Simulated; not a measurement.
# Fe6Cd2, PBE: a self-consistent calculation at fixed positions

Program: an electronic-structure code (development build), plane waves with its own PAW datasets. The cell is a known structure type with other elements put in, at an estimated volume. It was generated, and needn't be a real material.

## Input

Lengths are in Å, energies in eV and positions fractional. Keys for the starting density, mixing and convergence are left out.

```yaml
crystal:
  lattice:
    - [3.150836, 0.0, 0.0]
    - [1.575418, -4.877768, 0.0]
    - [0.0, 0.0, -7.024152]
  atoms:
    - { symbol: Fe, position: [0.5864, 0.8272, 0.75] }
    - { symbol: Fe, position: [0.4136, 0.1728, 0.25] }
    - { symbol: Fe, position: [0.1479, 0.7042, 0.4335] }
    - { symbol: Fe, position: [0.8521, 0.2958, 0.9335] }
    - { symbol: Fe, position: [0.8521, 0.2958, 0.5665] }
    - { symbol: Fe, position: [0.1479, 0.7042, 0.0665] }
    - { symbol: Cd, position: [0.2432, 0.5136, 0.75] }
    - { symbol: Cd, position: [0.7568, 0.4864, 0.25] }
kpoints:
  mp_grid: { grid: [6, 4, 3], shift: [0.5, 0.0, 0.5] }
magnetization:
  spin_polarized: false
scf:
  occupations: { method: methfessel_paxton, width: 0.1574 }
  lower_state_search: "off"
hamiltonian:
  pseudopotentials: { kind: paw }
  xc: pbe
basis:
  ecutwfc: 420
```

## Result

- Free energy: -43374.7205 eV per cell, -5421.8401 eV per atom (its zero depends on the PAW datasets)
- Energy extrapolated to zero smearing: -43374.7209 eV per cell
- Valence electrons: 136
- k-points at the start of the run: 24
- Spin: not polarised

Electrons near each atom are the smooth valence density's integral over a sphere (radii in Å: Fe 1.40, Cd 1.40). The spheres may overlap, only waves up to 11 Å⁻¹ are summed, and the values aren't ionic charges.

| Atom | Electrons |
|---|---|
| Fe 1 | 15.92 |
| Fe 2 | 15.92 |
| Fe 3 | 15.96 |
| Fe 4 | 15.96 |
| Fe 5 | 15.96 |
| Fe 6 | 15.96 |
| Cd 7 | 20.08 |
| Cd 8 | 20.08 |

Long-wave Fourier components of the smooth valence density, as its integral over the cell times exp(-iG·r), in electrons:

| h k l | d, Å | Re | Im |
|---|---|---|---|
| 0 1 0 | 4.878 | -36.6 | 0.00 |
| 0 1 1 | 4.006 | -5.50 | 0.00 |
| 0 1 -1 | 4.006 | 5.50 | 0.00 |
| 0 0 2 | 3.512 | -21.1 | 0.00 |
| 1 0 0 | 2.998 | 8.92 | 0.00 |
| 1 1 0 | 2.998 | 8.92 | 0.00 |
| 0 1 2 | 2.850 | 7.00 | 0.00 |
| 0 1 -2 | 2.850 | 7.00 | 0.00 |
| 1 0 1 | 2.758 | -0.21 | 0.00 |
| 1 0 -1 | 2.758 | 0.21 | 0.00 |
| 1 1 1 | 2.758 | 0.21 | 0.00 |
| 1 1 -1 | 2.758 | -0.21 | 0.00 |
| 0 2 0 | 2.439 | -22.3 | 0.00 |
| 0 2 1 | 2.304 | -20.5 | 0.00 |

This state isn't known to be the ground state.
